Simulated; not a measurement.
# Ca2Cu2F8, r2SCAN: a self-consistent calculation at fixed positions

Program: an electronic-structure code (development build), plane waves with its own PAW datasets. The cell is strained, with displaced atoms. It was generated, and needn't be a real material.

## Input

Lengths are in Å, energies in eV and positions fractional. Keys for the starting density, mixing and convergence are left out.

```yaml
crystal:
  lattice:
    - [-0.008732, 5.403457, -0.042624]
    - [5.41767, -0.008732, 0.022606]
    - [2.682776, 2.738266, -5.218585]
  atoms:
    - { symbol: Ca, position: [0.237022, 0.234377, 0.540308] }
    - { symbol: Ca, position: [0.76096, 0.765152, 0.488236] }
    - { symbol: Cu, position: [0.486907, 0.007397, 0.007591] }
    - { symbol: Cu, position: [0.004405, 0.481788, 0.011409] }
    - { symbol: F, position: [0.805885, 0.280478, 0.742904] }
    - { symbol: F, position: [0.32142, 0.470497, 0.718765] }
    - { symbol: F, position: [0.456053, 0.9572, 0.705388] }
    - { symbol: F, position: [0.965682, 0.807904, 0.742977] }
    - { symbol: F, position: [0.70768, 0.561618, 0.235352] }
    - { symbol: F, position: [0.212028, 0.710129, 0.272721] }
    - { symbol: F, position: [0.038535, 0.190758, 0.274276] }
    - { symbol: F, position: [0.514249, 0.026717, 0.277576] }
kpoints:
  mp_grid: { grid: [4, 4, 4], shift: [0.5, 0.5, 0.5] }
magnetization:
  spin_polarized: false
scf:
  occupations: { method: fermi_dirac, width: 0.0264 }
  lower_state_search: "off"
hamiltonian:
  pseudopotentials: { kind: paw }
  xc: r2scan
basis:
  ecutwfc: 500
```

## Result

- Free energy: -23395.1642 eV per cell, -1949.5970 eV per atom (its zero depends on the PAW datasets)
- Energy extrapolated to zero smearing: -23395.1471 eV per cell
- Valence electrons: 114
- k-points at the start of the run: 32
- Spin: not polarised

Electrons near each atom are the smooth valence density's integral over a sphere (radii in Å: Ca 1.40, Cu 1.40, F 0.96). The spheres may overlap, only waves up to 11 Å⁻¹ are summed, and the values aren't ionic charges.

| Atom | Electrons |
|---|---|
| Ca 1 | 8.63 |
| Ca 2 | 8.52 |
| Cu 3 | 19.05 |
| Cu 4 | 18.93 |
| F 5 | 6.76 |
| F 6 | 6.76 |
| F 7 | 6.75 |
| F 8 | 6.73 |
| F 9 | 6.74 |
| F 10 | 6.76 |
| F 11 | 6.75 |
| F 12 | 6.74 |

Long-wave Fourier components of the smooth valence density, as its integral over the cell times exp(-iG·r), in electrons:

| h k l | d, Å | Re | Im |
|---|---|---|---|
| 0 0 1 | 5.208 | 12.4 | -0.75 |
| 1 0 1 | 4.827 | 1.93 | 0.73 |
| 0 1 0 | 4.823 | 3.64 | -0.83 |
| 0 1 1 | 4.790 | 0.01 | -2.34 |
| 1 0 0 | 4.766 | 0.33 | -2.98 |
| 1 -1 0 | 3.832 | -28.0 | 0.73 |
| 1 1 1 | 3.820 | -30.6 | 1.25 |
| 1 -1 1 | 3.112 | -38.5 | 1.04 |
| 1 1 2 | 3.088 | -42.7 | 6.74 |
| 1 1 0 | 3.072 | -38.5 | -3.74 |
| 1 -1 -1 | 3.062 | -36.6 | -4.21 |
| 1 0 2 | 2.942 | -2.73 | 1.91 |
| 0 1 -1 | 2.934 | -5.78 | -2.53 |
| 0 1 2 | 2.912 | -2.65 | -0.47 |

This state isn't known to be the ground state.
